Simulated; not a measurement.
# Cs3MnF6, a composed functional: a self-consistent calculation at fixed positions

Program: an electronic-structure code (development build), plane waves with its own PAW datasets. The cell is a known structure type with other elements put in, then strained and with its atoms displaced. It was generated, and needn't be a real material.

## Input

Lengths are in Å, energies in eV and positions fractional. Keys for the starting density, mixing and convergence are left out.

```yaml
crystal:
  lattice:
    - [0.067702, 4.644896, 4.502262]
    - [4.584481, -0.046908, 4.616873]
    - [4.546258, 4.721283, -0.008685]
  atoms:
    - { symbol: Cs, position: [0.756618, 0.740721, 0.753201] }
    - { symbol: Cs, position: [0.259002, 0.226495, 0.268807] }
    - { symbol: Cs, position: [0.995361, 0.008886, 0.017971] }
    - { symbol: Mn, position: [0.481428, 0.504734, 0.492387] }
    - { symbol: F, position: [0.318308, 0.69125, 0.699996] }
    - { symbol: F, position: [0.675052, 0.326205, 0.689146] }
    - { symbol: F, position: [0.711999, 0.303555, 0.29546] }
    - { symbol: F, position: [0.293766, 0.714543, 0.316703] }
    - { symbol: F, position: [0.699901, 0.693745, 0.288594] }
    - { symbol: F, position: [0.290699, 0.308544, 0.686178] }
kpoints:
  mp_grid: { grid: [4, 4, 4], shift: [0.0, 0.5, 0.0] }
magnetization:
  spin_polarized: false
scf:
  occupations: { method: cold, width: 0.0344 }
  lower_state_search: "off"
hamiltonian:
  pseudopotentials: { kind: paw }
  xc: { exchange: { rpbe: 0.55, rpw86: 0.45 }, correlation: pbe }
basis:
  ecutwfc: 420
```

## Result

- Free energy: -25896.9924 eV per cell, -2589.6992 eV per atom (its zero depends on the PAW datasets)
- Energy extrapolated to zero smearing: -25896.9891 eV per cell
- Valence electrons: 84
- k-points at the start of the run: 32
- Spin: not polarised

Electrons near each atom are the smooth valence density's integral over a sphere (radii in Å: Cs 1.40, Mn 1.40, F 0.96). The spheres may overlap, only waves up to 11 Å⁻¹ are summed, and the values aren't ionic charges.

| Atom | Electrons |
|---|---|
| Cs 1 | 6.69 |
| Cs 2 | 6.69 |
| Cs 3 | 6.75 |
| Mn 4 | 17.03 |
| F 5 | 6.75 |
| F 6 | 6.74 |
| F 7 | 6.76 |
| F 8 | 6.80 |
| F 9 | 6.74 |
| F 10 | 6.78 |

Long-wave Fourier components of the smooth valence density, as its integral over the cell times exp(-iG·r), in electrons:

| h k l | d, Å | Re | Im |
|---|---|---|---|
| 0 1 0 | 5.387 | -20.0 | 0.64 |
| 0 0 1 | 5.325 | -20.6 | -1.52 |
| 1 1 1 | 5.316 | -20.3 | -2.38 |
| 1 0 0 | 5.210 | -19.6 | -1.42 |
| 1 0 1 | 4.705 | 23.4 | 2.47 |
| 1 1 0 | 4.562 | 22.4 | -1.29 |
| 0 1 1 | 4.530 | 22.2 | -2.29 |
| 0 1 -1 | 3.320 | 15.6 | 2.34 |
| 1 1 2 | 3.275 | 15.1 | 3.55 |
| 1 2 1 | 3.253 | 14.4 | -1.37 |
| 1 -1 0 | 3.252 | 15.2 | 0.27 |
| 2 1 1 | 3.232 | 14.6 | -1.64 |
| 1 0 -1 | 3.178 | 13.4 | 4.12 |
| 1 -1 1 | 2.841 | -6.25 | -0.01 |

This state isn't known to be the ground state.
